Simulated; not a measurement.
# GeV4Se8, a composed functional: a self-consistent calculation at fixed positions

Program: an electronic-structure code (development build), plane waves with its own PAW datasets. The cell is a known structure type with other elements put in, then strained and with its atoms displaced. It was generated, and needn't be a real material.

## Input

Lengths are in Å, energies in eV and positions fractional. Keys for the starting density, mixing and convergence are left out.

```yaml
crystal:
  lattice:
    - [-0.002289, 5.00912, 5.023814]
    - [5.025031, -0.003578, 5.025104]
    - [5.033563, 5.018942, -0.012111]
  atoms:
    - { symbol: Ge, position: [0.998003, 0.997274, 0.998667] }
    - { symbol: V, position: [0.592247, 0.61133, 0.595615] }
    - { symbol: V, position: [0.189355, 0.600683, 0.604989] }
    - { symbol: V, position: [0.607944, 0.598575, 0.190219] }
    - { symbol: V, position: [0.606996, 0.194406, 0.60846] }
    - { symbol: Se, position: [0.366835, 0.373494, 0.361092] }
    - { symbol: Se, position: [0.89551, 0.359416, 0.369648] }
    - { symbol: Se, position: [0.371542, 0.360326, 0.894671] }
    - { symbol: Se, position: [0.370848, 0.901849, 0.361775] }
    - { symbol: Se, position: [0.858297, 0.866565, 0.868115] }
    - { symbol: Se, position: [0.411888, 0.865801, 0.859736] }
    - { symbol: Se, position: [0.859779, 0.867741, 0.417044] }
    - { symbol: Se, position: [0.866493, 0.405961, 0.860631] }
kpoints:
  mp_grid: { grid: [3, 3, 3], shift: [0.5, 0.5, 0.5] }
magnetization:
  spin_polarized: false
scf:
  occupations: { method: fermi_dirac, width: 0.0245 }
  lower_state_search: "off"
hamiltonian:
  pseudopotentials: { kind: paw }
  xc:
    exchange: { pbe: { weight: 1.0, kappa: 1.181, mu: 0.2113 } }
    correlation: pbesol
basis:
  ecutwfc: 420
```

## Result

- Free energy: -59772.7820 eV per cell, -4597.9063 eV per atom (its zero depends on the PAW datasets)
- Energy extrapolated to zero smearing: -59772.7666 eV per cell
- Valence electrons: 194
- k-points at the start of the run: 14
- Spin: not polarised

Electrons near each atom are the smooth valence density's integral over a sphere (radii in Å: Ge 1.40, V 1.40, Se 1.40). The spheres may overlap, only waves up to 11 Å⁻¹ are summed, and the values aren't ionic charges.

| Atom | Electrons |
|---|---|
| Ge 1 | 13.13 |
| V 2 | 12.40 |
| V 3 | 12.36 |
| V 4 | 12.40 |
| V 5 | 12.50 |
| Se 6 | 15.20 |
| Se 7 | 15.27 |
| Se 8 | 15.27 |
| Se 9 | 15.23 |
| Se 10 | 15.18 |
| Se 11 | 15.12 |
| Se 12 | 15.12 |
| Se 13 | 15.14 |

Long-wave Fourier components of the smooth valence density, as its integral over the cell times exp(-iG·r), in electrons:

| h k l | d, Å | Re | Im |
|---|---|---|---|
| 0 0 1 | 5.815 | -12.1 | 11.8 |
| 0 1 0 | 5.802 | -10.6 | 9.95 |
| 1 0 0 | 5.800 | -13.2 | 12.6 |
| 1 1 1 | 5.796 | -14.2 | -10.9 |
| 1 1 0 | 5.030 | 11.0 | 0.36 |
| 0 1 1 | 5.030 | 11.5 | 0.23 |
| 1 0 1 | 5.016 | 10.4 | 0.33 |
| 1 0 -1 | 3.561 | 14.5 | -0.55 |
| 0 1 -1 | 3.557 | 14.7 | -1.23 |
| 1 1 2 | 3.554 | 15.3 | 0.35 |
| 1 2 1 | 3.553 | 14.7 | 3.57 |
| 1 -1 0 | 3.550 | 14.3 | 2.32 |
| 2 1 1 | 3.547 | 15.1 | -3.28 |
| 1 1 -1 | 3.037 | 16.9 | -8.88 |

This state isn't known to be the ground state.
